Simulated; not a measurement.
# Br4Sc2, r2SCAN with spin-orbit coupling: a self-consistent calculation at fixed positions

Program: an electronic-structure code (development build), plane waves with its own PAW datasets. The cell is a known structure type with other elements put in, at an estimated volume. It was generated, and needn't be a real material.

## Input

Lengths are in Å, energies in eV and positions fractional. Keys for the starting density, mixing and convergence are left out.

```yaml
crystal:
  lattice:
    - [6.425089, 0.0, 0.0]
    - [0.0, 6.705162, 0.0]
    - [0.0, 0.0, 4.237202]
  atoms:
    - { symbol: Br, position: [0.275, 0.325, 0.0] }
    - { symbol: Br, position: [0.725, 0.675, 0.0] }
    - { symbol: Br, position: [0.775, 0.175, 0.5] }
    - { symbol: Br, position: [0.225, 0.825, 0.5] }
    - { symbol: Sc, position: [0.0, 0.0, 0.0] }
    - { symbol: Sc, position: [0.5, 0.5, 0.5] }
kpoints:
  mp_grid: { grid: [3, 3, 4], shift: [0.0, 0.5, 0.5] }
magnetization:
  noncollinear: true
  spin_orbit: true
scf:
  occupations: { method: fermi_dirac }
hamiltonian:
  pseudopotentials: { kind: paw_fr }
  xc: r2scan
basis:
  ecutwfc: 500
```

## Result

- Free energy: -15447.0798 eV per cell, -2574.5133 eV per atom (its zero depends on the PAW datasets)
- Energy extrapolated to zero smearing: -15446.9328 eV per cell
- Valence electrons: 50
- k-points at the start of the run: 8
- Spin: spinor wavefunctions, with every site's spin moment under 0.01 μB

Electrons near each atom are the smooth valence density's integral over a sphere (radii in Å: Br 1.40, Sc 1.40). The spheres may overlap, only waves up to 11 Å⁻¹ are summed, and the values aren't ionic charges.

| Atom | Electrons |
|---|---|
| Br 1 | 6.15 |
| Br 2 | 6.15 |
| Br 3 | 6.15 |
| Br 4 | 6.15 |
| Sc 5 | 9.37 |
| Sc 6 | 9.37 |

Long-wave Fourier components of the smooth valence density, as its integral over the cell times exp(-iG·r), in electrons:

| h k l | d, Å | Re | Im |
|---|---|---|---|
| 1 1 0 | 4.639 | 17.8 | 0.00 |
| 1 -1 0 | 4.639 | 17.8 | 0.00 |
| 0 1 1 | 3.582 | 7.42 | 0.00 |
| 0 1 -1 | 3.582 | 7.42 | 0.00 |
| 1 0 1 | 3.537 | 11.8 | 0.00 |
| 1 0 -1 | 3.537 | 11.8 | 0.00 |
| 0 2 0 | 3.353 | 5.64 | 0.00 |
| 2 0 0 | 3.212 | 1.06 | 0.00 |
| 1 1 1 | 3.129 | -10.9 | 0.00 |
| 1 1 -1 | 3.129 | -10.9 | 0.00 |
| 1 -1 1 | 3.129 | 10.9 | 0.00 |
| 1 -1 -1 | 3.129 | 10.9 | 0.00 |
| 1 2 0 | 2.972 | 9.08 | 0.00 |
| 1 -2 0 | 2.972 | -9.08 | 0.00 |

A later search on this cell and these settings reached a state 61 meV per atom lower, so the state above isn't the ground state.
